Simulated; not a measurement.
# Te2Yb2, PBE: a self-consistent calculation at fixed positions

Program: an electronic-structure code (development build), plane waves with its own PAW datasets. The cell matches entry 1540129 of the Crystallography Open Database, at 1.008 times its volume per atom.

## Input

Lengths are in Å, energies in eV and positions fractional. Keys for the starting density, mixing and convergence are left out.

```yaml
crystal:
  lattice:
    - [3.19179405, 3.19179405, 6.3835881]
    - [-3.19179405, 3.19179405, 0.0]
    - [3.19179405, 3.19179405, 0.0]
  atoms:
    - { symbol: Te, position: [0.0, 0.0, 0.0] }
    - { symbol: Te, position: [0.5, 0.5, 0.0] }
    - { symbol: Yb, position: [0.0, 0.5, 0.5] }
    - { symbol: Yb, position: [0.5, 0.0, 0.5] }
kpoints:
  mp_grid: { grid: [3, 4, 5], shift: [0.0, 0.5, 0.0] }
magnetization:
  spin_polarized: true
scf:
  occupations: { method: fermi_dirac, width: 0.0415 }
hamiltonian:
  pseudopotentials: { kind: paw }
  xc: pbe
basis:
  ecutwfc: 420
```

## Result

- Free energy: -41556.0493 eV per cell, -10389.0123 eV per atom (its zero depends on the PAW datasets)
- Energy extrapolated to zero smearing: -41556.0403 eV per cell
- Valence electrons: 80
- k-points at the start of the run: 16
- Spin: collinear, with every site's spin moment under 0.01 μB

Electrons near each atom are the smooth valence density's integral over a sphere (radii in Å: Te 1.40, Yb 1.40). The spheres may overlap, only waves up to 11 Å⁻¹ are summed, and the values aren't ionic charges.

| Atom | Electrons |
|---|---|
| Te 1 | 14.24 |
| Te 2 | 14.24 |
| Yb 3 | 22.00 |
| Yb 4 | 22.00 |

Long-wave Fourier components of the smooth valence density, as its integral over the cell times exp(-iG·r), in electrons:

| h k l | d, Å | Re | Im |
|---|---|---|---|
| 0 0 1 | 3.686 | -14.4 | 0.00 |
| 1 1 0 | 3.686 | -14.4 | 0.00 |
| 1 -1 0 | 3.686 | -14.4 | 0.00 |
| 2 0 1 | 3.686 | -14.4 | 0.00 |
| 1 1 1 | 3.192 | 54.0 | 0.00 |
| 1 -1 1 | 3.192 | 54.0 | 0.00 |
| 2 0 0 | 3.192 | 53.9 | 0.00 |
| 0 2 0 | 2.257 | 40.8 | 0.00 |
| 1 1 -1 | 2.257 | 40.8 | 0.00 |
| 1 -1 -1 | 2.257 | 40.8 | 0.00 |
| 2 0 2 | 2.257 | 40.8 | 0.00 |
| 3 1 1 | 2.257 | 40.8 | 0.00 |
| 3 -1 1 | 2.257 | 40.8 | 0.00 |
| 0 2 1 | 1.925 | -11.8 | 0.00 |

This state isn't known to be the ground state.
